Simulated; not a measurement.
# H8N4Na4, PBE: a self-consistent calculation at fixed positions

Program: an electronic-structure code (development build), plane waves with its own PAW datasets. The cell is strained, with displaced atoms. It was generated, and needn't be a real material.

## Input

Lengths are in Å, energies in eV and positions fractional. Keys for the starting density, mixing and convergence are left out.

```yaml
crystal:
  lattice:
    - [-4.431445, 0.001, 3.967745]
    - [4.42996, 0.00259, 3.966096]
    - [0.000186, 5.169357, 3.969249]
  atoms:
    - { symbol: H, position: [0.332398, 0.409877, 0.888734] }
    - { symbol: H, position: [0.304991, 0.210373, 0.111656] }
    - { symbol: H, position: [0.582417, 0.663303, 0.119955] }
    - { symbol: H, position: [0.76728, 0.691153, 0.895434] }
    - { symbol: H, position: [0.426063, 0.842259, 0.612138] }
    - { symbol: H, position: [0.4568, 0.03474, 0.387132] }
    - { symbol: H, position: [0.159121, 0.585749, 0.386885] }
    - { symbol: H, position: [0.968885, 0.549472, 0.619211] }
    - { symbol: "N", position: [0.237657, 0.240368, 0.988455] }
    - { symbol: "N", position: [0.777506, 0.767786, 0.006193] }
    - { symbol: "N", position: [0.521077, 0.023967, 0.487574] }
    - { symbol: "N", position: [0.001412, 0.5008, 0.487855] }
    - { symbol: Na, position: [0.855323, 0.848235, 0.28607] }
    - { symbol: Na, position: [0.148514, 0.156363, 0.710142] }
    - { symbol: Na, position: [0.898916, 0.389245, 0.216876] }
    - { symbol: Na, position: [0.599415, 0.104005, 0.796034] }
kpoints:
  mp_grid: { grid: [4, 4, 4], shift: [0.5, 0.5, 0.0] }
magnetization:
  spin_polarized: false
scf:
  occupations: { method: fermi_dirac }
  lower_state_search: "off"
hamiltonian:
  pseudopotentials: { kind: paw }
  xc: pbe
basis:
  ecutwfc: 420
```

## Result

- Free energy: -7611.1145 eV per cell, -475.6947 eV per atom (its zero depends on the PAW datasets)
- Energy extrapolated to zero smearing: -7611.1145 eV per cell
- Valence electrons: 64
- k-points at the start of the run: 32
- Spin: not polarised

Electrons near each atom are the smooth valence density's integral over a sphere (radii in Å: H 0.66, N 1.02, Na 1.40). The spheres may overlap, only waves up to 11 Å⁻¹ are summed, and the values aren't ionic charges.

| Atom | Electrons |
|---|---|
| H 1 | 1.25 |
| H 2 | 1.02 |
| H 3 | 0.97 |
| H 4 | 0.99 |
| H 5 | 1.09 |
| H 6 | 1.32 |
| H 7 | 1.42 |
| H 8 | 1.08 |
| N 9 | 5.42 |
| N 10 | 5.25 |
| N 11 | 5.48 |
| N 12 | 5.52 |
| Na 13 | 8.44 |
| Na 14 | 8.43 |
| Na 15 | 8.43 |
| Na 16 | 8.36 |

Long-wave Fourier components of the smooth valence density, as its integral over the cell times exp(-iG·r), in electrons:

| h k l | d, Å | Re | Im |
|---|---|---|---|
| 0 0 1 | 5.168 | 0.11 | -0.82 |
| 1 0 1 | 5.133 | 9.98 | -9.42 |
| 0 1 1 | 5.132 | 10.7 | 8.79 |
| 1 0 0 | 5.131 | 9.30 | 8.45 |
| 0 1 0 | 5.128 | 8.59 | -9.44 |
| 1 -1 0 | 4.431 | -0.09 | -0.05 |
| 1 1 1 | 3.967 | 0.28 | -0.32 |
| 1 -1 -1 | 3.364 | 12.5 | -0.98 |
| 1 -1 1 | 3.363 | 12.3 | 0.69 |
| 1 1 2 | 3.148 | -22.5 | 0.46 |
| 1 1 0 | 3.145 | -25.1 | 1.61 |
| 0 1 2 | 2.977 | -9.57 | 11.6 |
| 1 0 2 | 2.977 | -11.4 | -11.8 |
| 1 0 -1 | 2.976 | -12.5 | 12.1 |

This state isn't known to be the ground state.
